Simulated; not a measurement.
# KTbS2, PBE0: a self-consistent calculation at fixed positions

Program: an electronic-structure code (development build), plane waves with its own PAW datasets. The cell is strained, with displaced atoms. It was generated, and needn't be a real material.

## Input

Lengths are in Å, energies in eV and positions fractional. Keys for the starting density, mixing and convergence are left out.

```yaml
crystal:
  lattice:
    - [4.091081, -0.049129, 0.034227]
    - [-2.088088, 3.582352, -0.022328]
    - [-1.998108, 1.199654, 7.241863]
  atoms:
    - { symbol: K, position: [0.013745, 0.009969, 0.990963] }
    - { symbol: Tb, position: [0.512627, 0.524943, 0.487094], spin: 6.0 }
    - { symbol: S, position: [0.239993, 0.778653, 0.692597] }
    - { symbol: S, position: [0.791901, 0.250511, 0.301609] }
kpoints:
  mp_grid: { grid: [5, 5, 3], shift: [0, 0, 0] }
magnetization:
  spin_polarized: true
scf:
  occupations: { method: fermi_dirac }
hamiltonian:
  pseudopotentials: { kind: paw }
  xc: pbe0
basis:
  ecutwfc: 420
```

## Result

- Free energy: -13296.3503 eV per cell, -3324.0876 eV per atom (its zero depends on the PAW datasets)
- Energy extrapolated to zero smearing: -13296.3503 eV per cell
- Valence electrons: 40
- k-points at the start of the run: 38
- Spin: collinear
- Total spin moment of the cell: about 6.0 μB

Electrons near each atom are the smooth valence density's integral over a sphere (radii in Å: K 1.40, Tb 1.40, S 1.32). The spheres may overlap, only waves up to 11 Å⁻¹ are summed, and the values aren't ionic charges. The spin moments are the program's own, from other spheres that don't overlap.

| Atom | Electrons | Spin moment, μB |
|---|---|---|
| K 1 | 7.85 | 0.00 |
| Tb 2 | 16.62 | 5.98 |
| S 3 | 5.41 | -0.02 |
| S 4 | 5.45 | -0.02 |

Long-wave Fourier components of the smooth valence density, as its integral over the cell times exp(-iG·r), in electrons:

| h k l | d, Å | Re | Im |
|---|---|---|---|
| 0 0 1 | 7.260 | -12.6 | -0.96 |
| 0 0 2 | 3.630 | 13.1 | 2.57 |
| 1 -1 -1 | 3.526 | -6.39 | -0.44 |
| 0 1 0 | 3.512 | -6.23 | 1.57 |
| 1 0 0 | 3.472 | -5.80 | 0.40 |
| 1 -1 0 | 3.420 | 11.7 | 0.90 |
| 0 1 1 | 3.379 | 11.7 | -0.52 |
| 1 0 -1 | 3.328 | 11.4 | -2.01 |
| 0 1 -1 | 2.982 | 20.9 | -3.81 |
| 1 -1 -2 | 2.971 | 21.2 | -1.87 |
| 1 0 1 | 2.968 | 21.0 | -0.52 |
| 1 -1 1 | 2.789 | -3.35 | -1.53 |
| 0 1 2 | 2.752 | -3.50 | 0.04 |
| 1 0 -2 | 2.716 | -3.60 | 1.32 |

This state isn't known to be the ground state. A hybrid can settle in a wrong state on a partly filled d or f shell, so these values are doubtful.
